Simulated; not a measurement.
# Zn2Pr2, PBE +U: a self-consistent calculation at fixed positions

Program: an electronic-structure code (development build), plane waves with its own PAW datasets. The cell matches entry 1538181 of the Crystallography Open Database, at 1.036 times its volume per atom.

## Input

Lengths are in Å, energies in eV and positions fractional. Keys for the starting density, mixing and convergence are left out.

```yaml
crystal:
  lattice:
    - [3.72216523, 3.72216523, 0.0]
    - [3.72216523, -3.72216523, 0.0]
    - [0.0, 0.0, 3.72216523]
  atoms:
    - { symbol: Zn, position: [0.0, 0.5, 0.5] }
    - { symbol: Zn, position: [0.5, 0.0, 0.5] }
    - { symbol: Pr, position: [0.0, 0.0, 0.0] }
    - { symbol: Pr, position: [0.5, 0.5, 0.0] }
kpoints:
  mp_grid: { grid: [4, 4, 5], shift: [0.0, 0.0, 0.5] }
magnetization:
  spin_polarized: true
scf:
  occupations: { method: cold, width: 0.0612 }
hamiltonian:
  pseudopotentials: { kind: paw }
  xc: pbe
  hubbard: { projectors: atomic, sites: [{ species: Pr, l: f, u_eff: 5.98 }] }
basis:
  ecutwfc: 420
```

## Result

- Free energy: -20506.9255 eV per cell, -5126.7314 eV per atom (its zero depends on the PAW datasets)
- Energy extrapolated to zero smearing: -20506.9261 eV per cell
- Valence electrons: 50
- k-points at the start of the run: 42 (the crystal's symmetry wasn't imposed)
- Spin: collinear
- Total spin moment of the cell: about 5.3 μB

Electrons near each atom are the smooth valence density's integral over a sphere (radii in Å: Zn 1.40, Pr 1.40). The spheres may overlap, only waves up to 11 Å⁻¹ are summed, and the values aren't ionic charges. The spin moments are the program's own, from other spheres that don't overlap.

| Atom | Electrons | Spin moment, μB |
|---|---|---|
| Zn 1 | 11.20 | 0.05 |
| Zn 2 | 11.20 | 0.05 |
| Pr 3 | 10.41 | 2.24 |
| Pr 4 | 10.41 | 2.24 |

Long-wave Fourier components of the smooth valence density, as its integral over the cell times exp(-iG·r), in electrons:

| h k l | d, Å | Re | Im |
|---|---|---|---|
| 0 0 1 | 3.722 | -4.38 | 0.00 |
| 1 1 0 | 3.722 | -4.40 | 0.00 |
| 1 -1 0 | 3.722 | -4.40 | 0.00 |
| 0 2 0 | 2.632 | 24.5 | 0.00 |
| 1 1 1 | 2.632 | 24.5 | 0.00 |
| 1 1 -1 | 2.632 | 24.5 | 0.00 |
| 1 -1 1 | 2.632 | 24.5 | 0.00 |
| 1 -1 -1 | 2.632 | 24.5 | 0.00 |
| 2 0 0 | 2.632 | 24.5 | 0.00 |
| 0 2 1 | 2.149 | -7.43 | 0.00 |
| 0 2 -1 | 2.149 | -7.43 | 0.00 |
| 2 0 1 | 2.149 | -7.43 | 0.00 |
| 2 0 -1 | 2.149 | -7.43 | 0.00 |
| 0 0 2 | 1.861 | 16.0 | 0.00 |

This state isn't known to be the ground state. An open f shell has many self-consistent states, and a run often ends in a higher one.
